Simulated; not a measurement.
# GeBaAg2Se4, PBE: a self-consistent calculation at fixed positions

Program: an electronic-structure code (development build), plane waves with its own PAW datasets. The cell is strained, with displaced atoms. It was generated, and needn't be a real material.

## Input

Lengths are in Å, energies in eV and positions fractional. Keys for the starting density, mixing and convergence are left out.

```yaml
crystal:
  lattice:
    - [-3.487846, 3.590175, 4.080825]
    - [3.485147, -3.58809, 4.076683]
    - [3.490024, 3.590207, -4.07899]
  atoms:
    - { symbol: Ge, position: [0.514894, 0.452606, 0.976799] }
    - { symbol: Ba, position: [0.99262, 0.015407, 0.995289] }
    - { symbol: Ag, position: [0.70066, 0.21713, 0.481282] }
    - { symbol: Ag, position: [0.271987, 0.740455, 0.511771] }
    - { symbol: Se, position: [0.822275, 0.857178, 0.353115] }
    - { symbol: Se, position: [0.46707, 0.500012, 0.649402] }
    - { symbol: Se, position: [0.175406, 0.537843, 0.01562] }
    - { symbol: Se, position: [0.517637, 0.148083, 0.030637] }
kpoints:
  mp_grid: { grid: [4, 4, 4], shift: [0.0, 0.0, 0.0] }
magnetization:
  spin_polarized: false
scf:
  occupations: { method: methfessel_paxton, width: 0.0354 }
  lower_state_search: "off"
hamiltonian:
  pseudopotentials: { kind: paw }
  xc: pbe
basis:
  ecutwfc: 420
```

## Result

- Free energy: -47305.9676 eV per cell, -5913.2459 eV per atom (its zero depends on the PAW datasets)
- Energy extrapolated to zero smearing: -47305.9675 eV per cell
- Valence electrons: 126
- k-points at the start of the run: 36
- Spin: not polarised

Electrons near each atom are the smooth valence density's integral over a sphere (radii in Å: Ge 1.40, Ba 1.40, Ag 1.40, Se 1.40). The spheres may overlap, only waves up to 11 Å⁻¹ are summed, and the values aren't ionic charges.

| Atom | Electrons |
|---|---|
| Ge 1 | 13.54 |
| Ba 2 | 7.34 |
| Ag 3 | 18.07 |
| Ag 4 | 18.05 |
| Se 5 | 15.11 |
| Se 6 | 15.32 |
| Se 7 | 15.04 |
| Se 8 | 15.35 |

Long-wave Fourier components of the smooth valence density, as the integral over the cell of the density times exp(-iG·r), in electrons:

| h k l | d, Å | Re | Im |
|---|---|---|---|
| 1 0 0 | 5.391 | -27.7 | -0.45 |
| 0 1 -1 | 5.388 | -13.8 | 1.60 |
| 1 0 -1 | 5.303 | -15.2 | 0.29 |
| 0 1 0 | 5.300 | -13.0 | -0.80 |
| 0 0 1 | 5.005 | -3.31 | -2.68 |
| 1 -1 0 | 5.002 | -6.06 | 4.18 |
| 1 1 -1 | 4.079 | -36.4 | -6.84 |
| 1 -1 1 | 3.590 | 11.3 | -2.52 |
| 1 -1 -1 | 3.488 | 12.0 | -11.6 |
| 2 0 -1 | 3.162 | 37.5 | -31.3 |
| 1 1 -2 | 3.162 | 31.1 | 32.2 |
| 1 1 0 | 3.162 | 35.7 | 40.5 |
| 0 2 -1 | 3.160 | 33.3 | -23.3 |
| 1 0 1 | 2.974 | 8.23 | -23.2 |

This state isn't known to be the ground state.
